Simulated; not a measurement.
# ZrF4Ag2Cs2, a composed functional: a self-consistent calculation at fixed positions

Program: an electronic-structure code (development build), plane waves with its own PAW datasets. The cell is a known structure type with other elements put in, then strained and with its atoms displaced. It was generated, and needn't be a real material.

## Input

Lengths are in Å, energies in eV and positions fractional. Keys for the starting density, mixing and convergence are left out.

```yaml
crystal:
  lattice:
    - [5.823396, -0.022988, 0.063205]
    - [2.93848, -6.758781, 0.090335]
    - [-0.063302, 0.050491, -5.790259]
  atoms:
    - { symbol: Zr, position: [0.979625, 0.029397, 0.011014] }
    - { symbol: F, position: [0.147116, 0.217362, 0.251171] }
    - { symbol: F, position: [0.843057, 0.823658, 0.283621] }
    - { symbol: F, position: [0.338124, 0.812368, 0.760657] }
    - { symbol: F, position: [0.627474, 0.243606, 0.735757] }
    - { symbol: Ag, position: [0.990009, 0.014318, 0.499201] }
    - { symbol: Ag, position: [0.507498, 0.980907, 0.013778] }
    - { symbol: Cs, position: [0.464593, 0.496074, 0.275193] }
    - { symbol: Cs, position: [0.02321, 0.480854, 0.716768] }
kpoints:
  mp_grid: { grid: [4, 3, 3], shift: [0.5, 0.0, 0.0] }
magnetization:
  spin_polarized: false
scf:
  occupations: { method: fermi_dirac }
  lower_state_search: "off"
hamiltonian:
  pseudopotentials: { kind: paw }
  xc: { exchange: { pbe: 0.23, rpw86: 0.77 }, correlation: pbe }
basis:
  ecutwfc: 420
```

## Result

- Free energy: -34147.5369 eV per cell, -3794.1708 eV per atom (its zero depends on the PAW datasets)
- Energy extrapolated to zero smearing: -34147.4064 eV per cell
- Valence electrons: 96
- k-points at the start of the run: 18
- Spin: not polarised

Electrons near each atom are the smooth valence density's integral over a sphere (radii in Å: Zr 1.40, F 0.96, Ag 1.40, Cs 1.40). The spheres may overlap, only waves up to 11 Å⁻¹ are summed, and the values aren't ionic charges.

| Atom | Electrons |
|---|---|
| Zr 1 | 9.78 |
| F 2 | 6.63 |
| F 3 | 6.63 |
| F 4 | 6.62 |
| F 5 | 6.62 |
| Ag 6 | 18.00 |
| Ag 7 | 17.98 |
| Cs 8 | 6.66 |
| Cs 9 | 6.66 |

Long-wave Fourier components of the smooth valence density, as its integral over the cell times exp(-iG·r), in electrons:

| h k l | d, Å | Re | Im |
|---|---|---|---|
| 0 1 0 | 6.746 | 38.0 | -3.45 |
| 0 0 1 | 5.789 | 5.34 | -2.08 |
| 1 1 0 | 5.361 | 9.64 | -0.28 |
| 1 0 0 | 5.331 | 8.49 | 0.16 |
| 0 1 -1 | 4.431 | 8.93 | 4.99 |
| 0 1 1 | 4.356 | 9.54 | -1.56 |
| 1 1 -1 | 3.987 | -23.4 | -9.76 |
| 1 0 -1 | 3.947 | -23.6 | 4.38 |
| 1 0 1 | 3.896 | -22.1 | -5.91 |
| 1 1 1 | 3.882 | -19.2 | 3.85 |
| 1 2 0 | 3.572 | 6.17 | -6.72 |
| 1 -1 0 | 3.546 | 7.60 | 7.25 |
| 0 2 0 | 3.373 | 21.3 | 5.32 |
| 1 2 -1 | 3.078 | -21.8 | -28.2 |

This state isn't known to be the ground state.
